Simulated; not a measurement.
# Nd2Se2, PBE +U: a self-consistent calculation at fixed positions

Program: an electronic-structure code (development build), plane waves with its own PAW datasets. The cell is a known structure type with other elements put in, at an estimated volume. It was generated, and needn't be a real material.

## Input

Lengths are in Å, energies in eV and positions fractional. Keys for the starting density, mixing and convergence are left out.

```yaml
crystal:
  lattice:
    - [3.048525, 3.048525, 6.09705]
    - [-3.048525, 3.048525, 0.0]
    - [3.048525, 3.048525, 0.0]
  atoms:
    - { symbol: Nd, position: [0.0, 0.0, 0.0], spin: 3.0 }
    - { symbol: Nd, position: [0.5, 0.5, 0.0], spin: 3.0 }
    - { symbol: Se, position: [0.0, 0.5, 0.5] }
    - { symbol: Se, position: [0.5, 0.0, 0.5] }
kpoints:
  mp_grid: { grid: [3, 4, 5], shift: [0.5, 0.5, 0.0] }
magnetization:
  spin_polarized: true
scf:
  occupations: { method: fermi_dirac }
hamiltonian:
  pseudopotentials: { kind: paw }
  xc: pbe
  hubbard:
    sites: [{ species: Nd, l: f, u_eff: 3.7 }]
    projectors: all-electron-ortho-atomic
basis:
  ecutwfc: 420
```

## Result

- Free energy: -25606.8345 eV per cell, -6401.7086 eV per atom (its zero depends on the PAW datasets)
- Energy extrapolated to zero smearing: -25606.7772 eV per cell
- Valence electrons: 60
- k-points at the start of the run: 30 (the crystal's symmetry wasn't imposed)
- Spin: collinear
- Total spin moment of the cell: about 7.7 μB

Electrons near each atom are the smooth valence density's integral over a sphere (radii in Å: Nd 1.40, Se 1.40). The spheres may overlap, only waves up to 11 Å⁻¹ are summed, and the values aren't ionic charges. The spin moments are the program's own, from other spheres that don't overlap.

| Atom | Electrons | Spin moment, μB |
|---|---|---|
| Nd 1 | 11.61 | 3.62 |
| Nd 2 | 11.61 | 3.62 |
| Se 3 | 15.12 | -0.05 |
| Se 4 | 15.12 | -0.05 |

Long-wave Fourier components of the smooth valence density, as its integral over the cell times exp(-iG·r), in electrons:

| h k l | d, Å | Re | Im |
|---|---|---|---|
| 2 0 1 | 3.520 | -8.18 | 0.00 |
| 0 0 1 | 3.520 | -8.18 | 0.00 |
| 1 1 0 | 3.520 | -8.19 | 0.00 |
| 1 -1 0 | 3.520 | -8.19 | 0.00 |
| 1 1 1 | 3.049 | 35.8 | 0.00 |
| 1 -1 1 | 3.049 | 35.8 | 0.00 |
| 2 0 0 | 3.049 | 35.7 | 0.00 |
| 2 0 2 | 2.156 | 24.6 | 0.00 |
| 3 -1 1 | 2.156 | 24.6 | 0.00 |
| 0 2 0 | 2.156 | 24.6 | 0.00 |
| 1 1 -1 | 2.156 | 24.6 | 0.00 |
| 1 -1 -1 | 2.156 | 24.6 | 0.00 |
| 3 1 1 | 2.156 | 24.6 | 0.00 |
| 3 -1 2 | 1.838 | -8.85 | 0.00 |

A later search on this cell and these settings reached a state 2.1 meV per atom lower, so the state above isn't the ground state. An open f shell has many self-consistent states, and a run often ends in a higher one.
